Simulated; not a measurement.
# C2BrAg3In4, LDA: a self-consistent calculation at fixed positions

Program: an electronic-structure code (development build), plane waves with its own PAW datasets. The cell is a crystal's, with a point defect. It was generated, and needn't be a real material.

## Input

Lengths are in Å, energies in eV and positions fractional. Keys for the starting density, mixing and convergence are left out.

```yaml
crystal:
  lattice:
    - [-2.16579, 2.160895, 5.461821]
    - [4.301484, -0.002348, -0.011003]
    - [-0.004696, 8.649297, -0.004128]
  atoms:
    - { symbol: C, position: [0.951994, 0.955277, 0.024468] }
    - { symbol: C, position: [0.995861, 0.945319, 0.499611] }
    - { symbol: Br, position: [0.473409, 0.206608, 0.61633] }
    - { symbol: Ag, position: [0.496438, 0.263312, 0.110781] }
    - { symbol: Ag, position: [0.514315, 0.72175, 0.876758] }
    - { symbol: Ag, position: [0.497104, 0.725716, 0.365858] }
    - { symbol: In, position: [0.729895, 0.299429, 0.309281] }
    - { symbol: In, position: [0.80195, 0.457496, 0.780694] }
    - { symbol: In, position: [0.249585, 0.657608, 0.217596] }
    - { symbol: In, position: [0.23555, 0.680134, 0.686659] }
kpoints:
  mp_grid: { grid: [4, 5, 3], shift: [0.0, 0.0, 0.0] }
magnetization:
  spin_polarized: false
scf:
  occupations: { method: fermi_dirac }
  lower_state_search: "off"
hamiltonian:
  pseudopotentials: { kind: paw }
  xc: lda
basis:
  ecutwfc: 420
```

## Result

- Free energy: -47363.8899 eV per cell, -4736.3890 eV per atom (its zero depends on the PAW datasets)
- Energy extrapolated to zero smearing: -47363.7695 eV per cell
- Valence electrons: 124
- k-points at the start of the run: 31
- Spin: not polarised

Electrons near each atom are the smooth valence density's integral over a sphere (radii in Å: C 1.06, Br 1.40, Ag 1.40, In 1.40). The spheres may overlap, only waves up to 11 Å⁻¹ are summed, and the values aren't ionic charges.

| Atom | Electrons |
|---|---|
| C 1 | 2.95 |
| C 2 | 3.01 |
| Br 3 | 6.47 |
| Ag 4 | 18.26 |
| Ag 5 | 18.23 |
| Ag 6 | 18.54 |
| In 7 | 11.76 |
| In 8 | 11.77 |
| In 9 | 11.79 |
| In 10 | 12.00 |

Long-wave Fourier components of the smooth valence density, as its integral over the cell times exp(-iG·r), in electrons:

| h k l | d, Å | Re | Im |
|---|---|---|---|
| 0 0 1 | 8.044 | 5.76 | -8.87 |
| 1 0 1 | 5.566 | -10.6 | 15.7 |
| 1 0 0 | 5.457 | -45.0 | 0.42 |
| 0 0 2 | 4.022 | -23.1 | 9.59 |
| 1 0 2 | 4.019 | -20.3 | -11.2 |
| 1 -1 0 | 4.009 | -17.3 | 5.98 |
| 0 1 0 | 3.995 | -20.3 | 17.2 |
| 1 0 -1 | 3.899 | -7.18 | -9.61 |
| 1 -1 1 | 3.797 | 6.80 | -5.27 |
| 0 1 1 | 3.788 | -14.0 | -10.6 |
| 1 -1 -1 | 3.410 | 6.54 | -8.56 |
| 0 1 -1 | 3.399 | 8.98 | -3.05 |
| 1 -1 2 | 3.051 | -7.83 | 2.94 |
| 0 1 2 | 3.048 | -8.11 | -10.8 |

This state isn't known to be the ground state.
